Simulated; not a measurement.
# Br, r2SCAN: a self-consistent calculation at fixed positions

Program: an electronic-structure code (development build), plane waves with its own PAW datasets. The system is an isolated atom, molecule or cluster in a periodic box.

## Input

Lengths are in Å, energies in eV and positions fractional. Keys for the starting density, mixing and convergence are left out.

```yaml
crystal:
  lattice:
    - [10.690299, 0.0, 0.0]
    - [0.0, 9.2166, 0.0]
    - [0.0, 0.0, 10.09825]
  atoms:
    - { symbol: Br, position: [0.396282, 0.938328, 0.63955] }
kpoints:
  mp_grid: { grid: [1, 1, 1], shift: [0.0, 0.0, 0.0] }
magnetization:
  spin_polarized: false
scf:
  occupations: { method: cold, width: 0.2645 }
  lower_state_search: "off"
hamiltonian:
  pseudopotentials: { kind: paw }
  xc: r2scan
basis:
  ecutwfc: 500
```

## Result

- Free energy: -2791.0769 eV per cell, -2791.0769 eV per atom (its zero depends on the PAW datasets)
- Energy extrapolated to zero smearing: -2791.0543 eV per cell
- Valence electrons: 7
- k-points at the start of the run: 1
- Spin: not polarised

Electrons near each atom are the smooth valence density's integral over a sphere (radii in Å: Br 1.40). The spheres may overlap, only waves up to 11 Å⁻¹ are summed, and the values aren't ionic charges.

| Atom | Electrons |
|---|---|
| Br 1 | 5.72 |

Long-wave Fourier components of the smooth valence density, as its integral over the cell times exp(-iG·r), in electrons:

| h k l | d, Å | Re | Im |
|---|---|---|---|
| 1 0 0 | 10.690 | -5.17 | -3.94 |
| 0 0 1 | 10.098 | -4.12 | 4.95 |
| 0 1 0 | 9.217 | 5.87 | 2.39 |
| 1 0 1 | 7.341 | 5.83 | -1.34 |
| 1 0 -1 | 7.341 | 0.25 | 5.98 |
| 1 1 0 | 6.981 | -2.99 | -5.08 |
| 1 -1 0 | 6.981 | -5.68 | -1.54 |
| 0 1 1 | 6.808 | -5.15 | 2.74 |
| 0 1 -1 | 6.808 | -1.76 | -5.56 |
| 1 1 1 | 5.742 | 5.35 | 0.88 |
| 1 1 -1 | 5.742 | -1.84 | 5.11 |
| 1 -1 1 | 5.742 | 4.44 | -3.12 |
| 1 -1 -1 | 5.742 | 2.26 | 4.93 |
| 2 0 0 | 5.345 | 1.38 | 5.03 |

This state isn't known to be the ground state.
